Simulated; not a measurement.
# B3C2Y2, r2SCAN: a self-consistent calculation at fixed positions

Program: an electronic-structure code (development build), plane waves with its own PAW datasets. The cell is disordered. It was generated, and needn't be a real material.

## Input

Lengths are in Å, energies in eV and positions fractional. Keys for the starting density, mixing and convergence are left out.

```yaml
crystal:
  lattice:
    - [4.479749, 0.056303, 0.102956]
    - [-0.326737, 5.354996, 0.083342]
    - [-0.255644, -0.50555, 3.78525]
  atoms:
    - { symbol: B, position: [0.009091, 0.887267, 0.782145] }
    - { symbol: C, position: [0.245118, 0.143721, 0.020898] }
    - { symbol: C, position: [0.460381, 0.480905, 0.354897] }
    - { symbol: B, position: [0.326477, 0.661148, 0.954683] }
    - { symbol: B, position: [0.009447, 0.141334, 0.404448] }
    - { symbol: "Y", position: [0.501374, 0.94324, 0.500966] }
    - { symbol: "Y", position: [0.812217, 0.451642, 0.872993] }
kpoints:
  mp_grid: { grid: [4, 4, 5], shift: [0.0, 0.5, 0.0] }
magnetization:
  spin_polarized: false
scf:
  occupations: { method: fermi_dirac, width: 0.0368 }
  lower_state_search: "off"
hamiltonian:
  pseudopotentials: { kind: paw }
  xc: r2scan
basis:
  ecutwfc: 500
```

## Result

- Free energy: -8685.7397 eV per cell, -1240.8200 eV per atom (its zero depends on the PAW datasets)
- Energy extrapolated to zero smearing: -8685.7334 eV per cell
- Valence electrons: 39
- k-points at the start of the run: 40
- Spin: not polarised

Electrons near each atom are the smooth valence density's integral over a sphere (radii in Å: B 1.15, C 1.06, Y 1.40). The spheres may overlap, only waves up to 11 Å⁻¹ are summed, and the values aren't ionic charges.

| Atom | Electrons |
|---|---|
| B 1 | 2.75 |
| C 2 | 3.63 |
| C 3 | 3.43 |
| B 4 | 2.64 |
| B 5 | 2.66 |
| Y 6 | 9.20 |
| Y 7 | 9.07 |

Long-wave Fourier components of the smooth valence density, as its integral over the cell times exp(-iG·r), in electrons:

| h k l | d, Å | Re | Im |
|---|---|---|---|
| 0 1 0 | 5.324 | 0.64 | -0.89 |
| 1 0 0 | 4.470 | -4.45 | 1.11 |
| 0 0 1 | 3.798 | -0.38 | 3.57 |
| 1 -1 0 | 3.517 | -3.52 | -2.28 |
| 1 1 0 | 3.337 | -1.97 | -8.87 |
| 0 1 -1 | 3.275 | -6.16 | -0.75 |
| 1 0 -1 | 2.971 | 10.4 | -3.28 |
| 0 1 1 | 2.937 | -7.81 | -3.94 |
| 1 0 1 | 2.824 | 2.58 | 3.58 |
| 0 2 0 | 2.662 | 7.99 | 3.13 |
| 1 1 -1 | 2.656 | -0.68 | -1.51 |
| 1 -1 1 | 2.627 | 4.96 | -8.77 |
| 1 -1 -1 | 2.536 | -1.50 | -1.71 |
| 1 1 1 | 2.380 | 3.60 | -2.92 |

This state isn't known to be the ground state.
